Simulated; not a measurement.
# CaF6Ru, r2SCAN with spin-orbit coupling: a self-consistent calculation at fixed positions

Program: an electronic-structure code (development build), plane waves with its own PAW datasets. The cell is a known structure type with other elements put in, then strained and with its atoms displaced. It was generated, and needn't be a real material.

## Input

Lengths are in Å, energies in eV and positions fractional. Keys for the starting density, mixing and convergence are left out.

```yaml
crystal:
  lattice:
    - [2.659054, 4.536009, 0.005429]
    - [-2.521339, 4.4565, -0.01977]
    - [-2.543632, 1.451235, 4.786183]
  atoms:
    - { symbol: Ca, position: [0.506606, 0.97031, 0.537366] }
    - { symbol: F, position: [0.265886, 0.852442, 0.765895] }
    - { symbol: F, position: [0.899162, 0.422039, 0.850042] }
    - { symbol: F, position: [0.626377, 0.115789, 0.79684] }
    - { symbol: F, position: [0.715787, 0.186758, 0.185232] }
    - { symbol: F, position: [0.079482, 0.5464, 0.228737] }
    - { symbol: F, position: [0.368179, 0.884381, 0.198496] }
    - { symbol: Ru, position: [0.021204, 0.995672, 0.978773] }
kpoints:
  mp_grid: { grid: [4, 5, 4], shift: [0.5, 0.5, 0.0] }
magnetization:
  noncollinear: true
  spin_orbit: true
scf:
  occupations: { method: fermi_dirac }
hamiltonian:
  pseudopotentials: { kind: paw_fr }
  xc: r2scan
basis:
  ecutwfc: 500
```

## Result

- Free energy: -12565.8675 eV per cell, -1570.7334 eV per atom (its zero depends on the PAW datasets)
- Energy extrapolated to zero smearing: -12565.7305 eV per cell
- Valence electrons: 68
- k-points at the start of the run: 40
- Spin: spinor wavefunctions, with every site's spin moment under 0.01 μB

Electrons near each atom are the smooth valence density's integral over a sphere (radii in Å: Ca 1.40, F 0.96, Ru 1.40). The spheres may overlap, only waves up to 11 Å⁻¹ are summed, and the values aren't ionic charges.

| Atom | Electrons |
|---|---|
| Ca 1 | 8.82 |
| F 2 | 6.84 |
| F 3 | 6.90 |
| F 4 | 6.77 |
| F 5 | 6.71 |
| F 6 | 6.73 |
| F 7 | 6.77 |
| Ru 8 | 16.32 |

Long-wave Fourier components of the smooth valence density, as its integral over the cell times exp(-iG·r), in electrons:

| h k l | d, Å | Re | Im |
|---|---|---|---|
| 0 0 1 | 4.801 | 16.9 | 2.61 |
| 1 0 0 | 4.345 | 4.53 | -0.78 |
| 1 1 0 | 4.295 | 7.06 | -4.00 |
| 0 1 1 | 4.221 | 6.52 | 2.12 |
| 1 0 -1 | 3.833 | 20.4 | 2.63 |
| 1 1 1 | 3.807 | 22.2 | -0.33 |
| 0 1 0 | 3.790 | 21.6 | -0.39 |
| 1 0 1 | 2.833 | 12.1 | 0.60 |
| 1 1 -1 | 2.815 | 9.85 | -3.30 |
| 0 1 2 | 2.780 | 11.2 | -4.39 |
| 2 1 0 | 2.629 | -2.02 | -1.75 |
| 1 -1 -1 | 2.589 | -0.31 | -3.66 |
| 1 2 1 | 2.560 | -1.67 | 0.66 |
| 0 1 -1 | 2.426 | 2.00 | -7.48 |

A later search on this cell and these settings reached a state 100 meV per atom lower, so the state above isn't the ground state.
